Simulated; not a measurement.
# F8Na2Au2, a composed functional: a self-consistent calculation at fixed positions

Program: an electronic-structure code (development build), plane waves with its own PAW datasets. The cell is disordered. It was generated, and needn't be a real material.

## Input

Lengths are in Å, energies in eV and positions fractional. Keys for the starting density, mixing and convergence are left out.

```yaml
crystal:
  lattice:
    - [5.442523, -1.119076, -1.21382]
    - [-0.006175, 5.421763, 0.723459]
    - [0.752513, -0.72587, 6.239133]
  atoms:
    - { symbol: F, position: [0.025768, 0.614285, 0.705576] }
    - { symbol: F, position: [0.172314, 0.064946, 0.193755] }
    - { symbol: F, position: [0.79791, 0.212683, 0.216576] }
    - { symbol: F, position: [0.046294, 0.483092, 0.432917] }
    - { symbol: F, position: [0.232153, 0.834707, 0.505048] }
    - { symbol: F, position: [0.351838, 0.797755, 0.223392] }
    - { symbol: F, position: [0.756618, 0.842097, 0.365493] }
    - { symbol: F, position: [0.423273, 0.30964, 0.879889] }
    - { symbol: Na, position: [0.972781, 0.100014, 0.715198] }
    - { symbol: Na, position: [0.4931, 0.381052, 0.458711] }
    - { symbol: Au, position: [0.450412, 0.76849, 0.849817] }
    - { symbol: Au, position: [0.925485, 0.646902, 0.077655] }
kpoints:
  mp_grid: { grid: [3, 4, 3], shift: [0.0, 0.5, 0.5] }
magnetization:
  spin_polarized: false
scf:
  occupations: { method: fermi_dirac }
  lower_state_search: "off"
hamiltonian:
  pseudopotentials: { kind: paw }
  xc: { exchange: { slater: 0.66, rpw86: 0.34 }, correlation: lda }
basis:
  ecutwfc: 420
```

## Result

- Free energy: -35419.4577 eV per cell, -2951.6215 eV per atom (its zero depends on the PAW datasets)
- Energy extrapolated to zero smearing: -35419.2132 eV per cell
- Valence electrons: 112
- k-points at the start of the run: 18
- Spin: not polarised

Electrons near each atom are the smooth valence density's integral over a sphere (radii in Å: F 0.96, Na 1.40, Au 1.40). The spheres may overlap, only waves up to 11 Å⁻¹ are summed, and the values aren't ionic charges.

| Atom | Electrons |
|---|---|
| F 1 | 6.52 |
| F 2 | 6.46 |
| F 3 | 6.45 |
| F 4 | 6.49 |
| F 5 | 6.48 |
| F 6 | 6.46 |
| F 7 | 6.50 |
| F 8 | 6.53 |
| Na 9 | 8.11 |
| Na 10 | 8.09 |
| Au 11 | 17.37 |
| Au 12 | 17.32 |

Long-wave Fourier components of the smooth valence density, as the integral over the cell of the density times exp(-iG·r), in electrons:

| h k l | d, Å | Re | Im |
|---|---|---|---|
| 0 0 1 | 6.309 | 5.75 | -4.40 |
| 1 0 0 | 5.528 | 7.84 | -7.31 |
| 0 1 0 | 5.330 | -4.63 | 24.4 |
| 1 -1 0 | 4.355 | -9.86 | -4.70 |
| 1 0 -1 | 4.315 | -10.7 | 13.3 |
| 0 1 -1 | 4.072 | 1.81 | 11.4 |
| 0 1 1 | 4.072 | -2.58 | 7.70 |
| 1 0 1 | 4.016 | 5.68 | -5.91 |
| 1 -1 -1 | 3.683 | 10.6 | -6.79 |
| 1 -1 1 | 3.492 | -12.5 | -1.21 |
| 1 1 0 | 3.469 | 2.04 | -3.63 |
| 0 0 2 | 3.154 | -7.43 | 6.41 |
| 1 1 -1 | 3.100 | -10.1 | -11.3 |
| 1 1 1 | 2.983 | -7.34 | -2.26 |

This state isn't known to be the ground state.
